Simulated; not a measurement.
# Sb2P2O10, a composed functional: a self-consistent calculation at fixed positions

Program: an electronic-structure code (development build), plane waves with its own PAW datasets. The cell is strained, with displaced atoms. It was generated, and needn't be a real material.

## Input

Lengths are in Å, energies in eV and positions fractional. Keys for the starting density, mixing and convergence are left out.

```yaml
crystal:
  lattice:
    - [3.396682, 3.972033, -0.006873]
    - [3.391861, -3.967957, -0.003939]
    - [3.086688, 0.004162, -6.40989]
  atoms:
    - { symbol: Sb, position: [0.982644, 0.987696, 0.0297] }
    - { symbol: Sb, position: [0.975261, 0.002385, 0.494031] }
    - { symbol: P, position: [0.332043, 0.68494, 0.737666] }
    - { symbol: P, position: [0.702991, 0.369295, 0.232624] }
    - { symbol: O, position: [0.863625, 0.32119, 0.349816] }
    - { symbol: O, position: [0.686913, 0.140275, 0.164254] }
    - { symbol: O, position: [0.130301, 0.688813, 0.612084] }
    - { symbol: O, position: [0.322205, 0.858576, 0.866873] }
    - { symbol: O, position: [0.644819, 0.754906, 0.59099] }
    - { symbol: O, position: [0.247057, 0.354277, 0.926461] }
    - { symbol: O, position: [0.34942, 0.275331, 0.413304] }
    - { symbol: O, position: [0.732558, 0.642493, 0.092128] }
    - { symbol: O, position: [0.897915, 0.088509, 0.756657] }
    - { symbol: O, position: [0.0831, 0.941333, 0.248518] }
kpoints:
  mp_grid: { grid: [4, 4, 3], shift: [0.0, 0.5, 0.5] }
magnetization:
  spin_polarized: false
scf:
  occupations: { method: fermi_dirac, width: 0.0321 }
  lower_state_search: "off"
hamiltonian:
  pseudopotentials: { kind: paw }
  xc: { exchange: r2scan, correlation: pbe }
basis:
  ecutwfc: 500
```

## Result

- Free energy: -20198.1515 eV per cell, -1442.7251 eV per atom (its zero depends on the PAW datasets)
- Energy extrapolated to zero smearing: -20198.1515 eV per cell
- Valence electrons: 100
- k-points at the start of the run: 24
- Spin: not polarised

Electrons near each atom are the smooth valence density's integral over a sphere (radii in Å: Sb 1.40, P 1.39, O 0.95). The spheres may overlap, only waves up to 11 Å⁻¹ are summed, and the values aren't ionic charges.

| Atom | Electrons |
|---|---|
| Sb 1 | 14.15 |
| Sb 2 | 14.29 |
| P 3 | 8.83 |
| P 4 | 11.11 |
| O 5 | 6.27 |
| O 6 | 6.18 |
| O 7 | 5.94 |
| O 8 | 6.03 |
| O 9 | 6.05 |
| O 10 | 5.80 |
| O 11 | 5.76 |
| O 12 | 6.12 |
| O 13 | 5.75 |
| O 14 | 6.08 |

Long-wave Fourier components of the smooth valence density, as the integral over the cell of the density times exp(-iG·r), in electrons:

| h k l | d, Å | Re | Im |
|---|---|---|---|
| 0 0 1 | 6.405 | -0.60 | -4.77 |
| 1 0 0 | 4.845 | 25.2 | 3.75 |
| 0 1 0 | 4.841 | 24.5 | 0.22 |
| 1 0 1 | 4.729 | 11.6 | -3.72 |
| 0 1 1 | 4.723 | -13.4 | -1.10 |
| 1 -1 0 | 3.970 | 20.3 | 3.98 |
| 1 1 1 | 3.391 | -0.86 | -4.75 |
| 1 -1 1 | 3.376 | -11.9 | -3.94 |
| 1 -1 -1 | 3.373 | 13.1 | 1.93 |
| 1 0 -1 | 3.347 | -13.1 | 2.69 |
| 0 1 -1 | 3.347 | 13.8 | 0.94 |
| 1 0 2 | 3.235 | 24.9 | -5.02 |
| 0 1 2 | 3.232 | 22.9 | 1.14 |
| 0 0 2 | 3.203 | 9.97 | -3.12 |

This state isn't known to be the ground state.
